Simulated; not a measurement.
# GdCd15S16, r2SCAN: a self-consistent calculation at fixed positions

Program: an electronic-structure code (development build), plane waves with its own PAW datasets. The cell is a crystal's, with a point defect. It was generated, and needn't be a real material.

## Input

Lengths are in Å, energies in eV and positions fractional. Keys for the starting density, mixing and convergence are left out.

```yaml
crystal:
  lattice:
    - [-5.89929005, 5.89929005, 5.89929005]
    - [5.89929005, -5.89929005, 5.89929005]
    - [5.89929005, 5.89929005, -5.89929005]
  atoms:
    - { symbol: Gd, position: [0.0, 0.0, 0.0], spin: 7.0 }
    - { symbol: Cd, position: [0.0, 0.25, 0.75] }
    - { symbol: Cd, position: [0.0, 0.5, 0.5] }
    - { symbol: Cd, position: [0.0, 0.75, 0.25] }
    - { symbol: Cd, position: [0.25, 0.0, 0.75] }
    - { symbol: Cd, position: [0.25, 0.25, 0.5] }
    - { symbol: Cd, position: [0.25, 0.5, 0.25] }
    - { symbol: Cd, position: [0.25, 0.75, 0.0] }
    - { symbol: Cd, position: [0.5, 0.0, 0.5] }
    - { symbol: Cd, position: [0.5, 0.25, 0.25] }
    - { symbol: Cd, position: [0.5, 0.5, 0.0] }
    - { symbol: Cd, position: [0.5, 0.75, 0.75] }
    - { symbol: Cd, position: [0.75, 0.0, 0.25] }
    - { symbol: Cd, position: [0.75, 0.25, 0.0] }
    - { symbol: Cd, position: [0.75, 0.5, 0.75] }
    - { symbol: Cd, position: [0.75, 0.75, 0.5] }
    - { symbol: S, position: [0.25, 0.25, 0.25] }
    - { symbol: S, position: [0.25, 0.5, 0.0] }
    - { symbol: S, position: [0.25, 0.75, 0.75] }
    - { symbol: S, position: [0.25, 0.0, 0.5] }
    - { symbol: S, position: [0.5, 0.25, 0.0] }
    - { symbol: S, position: [0.5, 0.5, 0.75] }
    - { symbol: S, position: [0.5, 0.75, 0.5] }
    - { symbol: S, position: [0.5, 0.0, 0.25] }
    - { symbol: S, position: [0.75, 0.25, 0.75] }
    - { symbol: S, position: [0.75, 0.5, 0.5] }
    - { symbol: S, position: [0.75, 0.75, 0.25] }
    - { symbol: S, position: [0.75, 0.0, 0.0] }
    - { symbol: S, position: [0.0, 0.25, 0.5] }
    - { symbol: S, position: [0.0, 0.5, 0.25] }
    - { symbol: S, position: [0.0, 0.75, 0.0] }
    - { symbol: S, position: [0.0, 0.0, 0.75] }
kpoints:
  mp_grid: { grid: [2, 2, 2], shift: [0.0, 0.0, 0.0] }
magnetization:
  spin_polarized: true
scf:
  occupations: { method: gaussian, width: 0.0283 }
hamiltonian:
  pseudopotentials: { kind: paw }
  xc: r2scan
basis:
  ecutwfc: 500
total_charge: 1
```

## Result

- Free energy: -147898.0895 eV per cell, -4621.8153 eV per atom (its zero depends on the PAW datasets)
- Energy extrapolated to zero smearing: -147898.0895 eV per cell
- Valence electrons: 413
- k-points at the start of the run: 3
- Spin: collinear

Electrons near each atom are the smooth valence density's integral over a sphere (radii in Å: Gd 1.40, Cd 1.40, S 1.32). The spheres may overlap, only waves up to 11 Å⁻¹ are summed, and the values aren't ionic charges. The spin moments are the program's own, from other spheres that don't overlap.

| Atom | Electrons | Spin moment, μB |
|---|---|---|
| Gd 1 | 15.82 | 6.95 |
| Cd 2 | 18.70 | 0.00 |
| Cd 3 | 18.70 | 0.00 |
| Cd 4 | 18.70 | 0.00 |
| Cd 5 | 18.70 | 0.00 |
| Cd 6 | 18.70 | 0.00 |
| Cd 7 | 18.70 | 0.00 |
| Cd 8 | 18.70 | 0.00 |
| Cd 9 | 18.70 | 0.00 |
| Cd 10 | 18.70 | 0.00 |
| Cd 11 | 18.70 | 0.00 |
| Cd 12 | 18.70 | 0.00 |
| Cd 13 | 18.70 | 0.00 |
| Cd 14 | 18.70 | 0.00 |
| Cd 15 | 18.70 | 0.00 |
| Cd 16 | 18.70 | 0.00 |
| S 17 | 5.45 | -0.02 |
| S 18 | 5.36 | 0.00 |
| S 19 | 5.36 | 0.00 |
| S 20 | 5.36 | 0.00 |
| S 21 | 5.36 | 0.00 |
| S 22 | 5.36 | 0.00 |
| S 23 | 5.36 | 0.00 |
| S 24 | 5.36 | 0.00 |
| S 25 | 5.36 | 0.00 |
| S 26 | 5.36 | 0.00 |
| S 27 | 5.36 | 0.00 |
| S 28 | 5.45 | -0.02 |
| S 29 | 5.36 | 0.00 |
| S 30 | 5.36 | 0.00 |
| S 31 | 5.45 | -0.02 |
| S 32 | 5.45 | -0.02 |

Long-wave Fourier components of the smooth valence density, as its integral over the cell times exp(-iG·r), in electrons:

| h k l | d, Å | Re | Im |
|---|---|---|---|
| 0 1 0 | 8.343 | -2.49 | 0.00 |
| 1 0 -1 | 8.343 | -2.49 | 0.00 |
| 1 -1 0 | 8.343 | -2.49 | 0.00 |
| 0 0 1 | 8.343 | -2.49 | 0.00 |
| 0 1 -1 | 8.343 | -2.49 | 0.00 |
| 1 0 0 | 8.343 | -2.49 | 0.00 |
| 1 -1 -1 | 5.899 | -2.68 | 0.00 |
| 1 1 -1 | 5.899 | -2.68 | 0.00 |
| 1 -1 1 | 5.899 | -2.68 | 0.00 |
| 1 -2 0 | 4.817 | -2.84 | -0.03 |
| 2 -1 -1 | 4.817 | -2.84 | 0.03 |
| 0 1 1 | 4.817 | -2.84 | -0.03 |
| 0 2 -1 | 4.817 | -2.84 | 0.03 |
| 1 0 -2 | 4.817 | -2.84 | -0.03 |

This state isn't known to be the ground state.
